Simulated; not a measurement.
# Ca2H2I2, PBE: a self-consistent calculation at fixed positions

Program: an electronic-structure code (development build), plane waves with its own PAW datasets. The cell is a known structure type with other elements put in, then strained and with its atoms displaced. It was generated, and needn't be a real material.

## Input

Lengths are in Å, energies in eV and positions fractional. Keys for the starting density, mixing and convergence are left out.

```yaml
crystal:
  lattice:
    - [4.318962, -0.0591, -0.023085]
    - [-0.0591, 4.306535, -0.003425]
    - [-0.041129, -0.006102, 7.632917]
  atoms:
    - { symbol: Ca, position: [0.956541, 0.52116, 0.133262] }
    - { symbol: Ca, position: [0.511309, 0.985373, 0.850878] }
    - { symbol: H, position: [0.968538, 0.008281, 0.003022] }
    - { symbol: H, position: [0.456493, 0.498208, 0.028849] }
    - { symbol: I, position: [0.018761, 0.465485, 0.69206] }
    - { symbol: I, position: [0.524958, 0.026865, 0.297985] }
kpoints:
  mp_grid: { grid: [4, 4, 3], shift: [0.5, 0.0, 0.5] }
magnetization:
  spin_polarized: false
scf:
  occupations: { method: fermi_dirac }
  lower_state_search: "off"
hamiltonian:
  pseudopotentials: { kind: paw }
  xc: pbe
basis:
  ecutwfc: 420
```

## Result

- Free energy: -18697.2679 eV per cell, -3116.2113 eV per atom (its zero depends on the PAW datasets)
- Energy extrapolated to zero smearing: -18697.2679 eV per cell
- Valence electrons: 56
- k-points at the start of the run: 24
- Spin: not polarised

Electrons near each atom are the smooth valence density's integral over a sphere (radii in Å: Ca 1.40, H 0.66, I 1.40). The spheres may overlap, only waves up to 11 Å⁻¹ are summed, and the values aren't ionic charges.

| Atom | Electrons |
|---|---|
| Ca 1 | 8.42 |
| Ca 2 | 8.36 |
| H 3 | 0.65 |
| H 4 | 0.65 |
| I 5 | 15.15 |
| I 6 | 15.16 |

Long-wave Fourier components of the smooth valence density, as its integral over the cell times exp(-iG·r), in electrons:

| h k l | d, Å | Re | Im |
|---|---|---|---|
| 0 0 1 | 7.633 | 2.98 | -0.01 |
| 1 0 0 | 4.318 | -0.15 | 2.90 |
| 0 1 0 | 4.305 | 0.15 | -3.43 |
| 0 0 2 | 3.816 | -19.8 | -1.78 |
| 1 0 -1 | 3.775 | -4.39 | -11.4 |
| 0 1 -1 | 3.753 | -0.49 | 14.5 |
| 0 1 1 | 3.747 | 0.82 | -9.64 |
| 1 0 1 | 3.741 | 3.72 | 14.0 |
| 1 -1 0 | 3.091 | -29.5 | 2.35 |
| 1 1 0 | 3.008 | -29.2 | 1.67 |
| 1 0 -2 | 2.875 | 2.43 | 21.3 |
| 1 -1 -1 | 2.872 | 6.48 | -1.56 |
| 1 -1 1 | 2.859 | -4.19 | -1.64 |
| 0 1 -2 | 2.858 | -1.58 | -19.7 |

This state isn't known to be the ground state.
